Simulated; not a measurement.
# SrNiRu3, r2SCAN: a self-consistent calculation at fixed positions

Program: an electronic-structure code (development build), plane waves with its own PAW datasets. The cell is a known structure type with other elements put in, then strained and with its atoms displaced. It was generated, and needn't be a real material.

## Input

Lengths are in Å, energies in eV and positions fractional. Keys for the starting density, mixing and convergence are left out.

```yaml
crystal:
  lattice:
    - [0.049923, 4.165436, -0.03225]
    - [4.139906, 0.049923, 0.133306]
    - [1.938649, 2.145484, -4.939033]
  atoms:
    - { symbol: Sr, position: [0.023142, 0.022711, 0.948599] }
    - { symbol: Ni, position: [0.639258, 0.606935, 0.768438] }
    - { symbol: Ru, position: [0.754788, 0.293361, 0.46801] }
    - { symbol: Ru, position: [0.230195, 0.819371, 0.536556] }
    - { symbol: Ru, position: [0.41525, 0.398527, 0.191999] }
kpoints:
  mp_grid: { grid: [5, 5, 4], shift: [0.5, 0.0, 0.5] }
magnetization:
  spin_polarized: false
scf:
  occupations: { method: fermi_dirac, width: 0.1092 }
  lower_state_search: "off"
hamiltonian:
  pseudopotentials: { kind: paw }
  xc: r2scan
basis:
  ecutwfc: 500
```

## Result

- Free energy: -27069.5507 eV per cell, -5413.9101 eV per atom (its zero depends on the PAW datasets)
- Energy extrapolated to zero smearing: -27069.4166 eV per cell
- Valence electrons: 76
- k-points at the start of the run: 50
- Spin: not polarised

Electrons near each atom are the smooth valence density's integral over a sphere (radii in Å: Sr 1.40, Ni 1.38, Ru 1.40). The spheres may overlap, only waves up to 11 Å⁻¹ are summed, and the values aren't ionic charges.

| Atom | Electrons |
|---|---|
| Sr 1 | 8.30 |
| Ni 2 | 18.37 |
| Ru 3 | 15.20 |
| Ru 4 | 15.26 |
| Ru 5 | 15.47 |

Long-wave Fourier components of the smooth valence density, as its integral over the cell times exp(-iG·r), in electrons:

| h k l | d, Å | Re | Im |
|---|---|---|---|
| 0 0 1 | 4.981 | -12.3 | 6.37 |
| 0 1 0 | 3.906 | -13.4 | 0.91 |
| 1 0 1 | 3.865 | -12.5 | 0.22 |
| 1 0 0 | 3.820 | -11.9 | 4.85 |
| 0 1 1 | 3.734 | -20.7 | -0.92 |
| 1 1 1 | 2.970 | 9.87 | 4.49 |
| 1 -1 0 | 2.898 | 9.79 | -11.0 |
| 0 1 -1 | 2.673 | 14.8 | 0.01 |
| 1 0 2 | 2.618 | 5.84 | -1.58 |
| 1 1 0 | 2.590 | 23.0 | -11.0 |
| 1 0 -1 | 2.576 | 8.65 | -0.95 |
| 1 -1 1 | 2.568 | 24.7 | 11.3 |
| 1 1 2 | 2.514 | 22.2 | 1.02 |
| 0 1 2 | 2.512 | 19.7 | -3.17 |

This state isn't known to be the ground state.
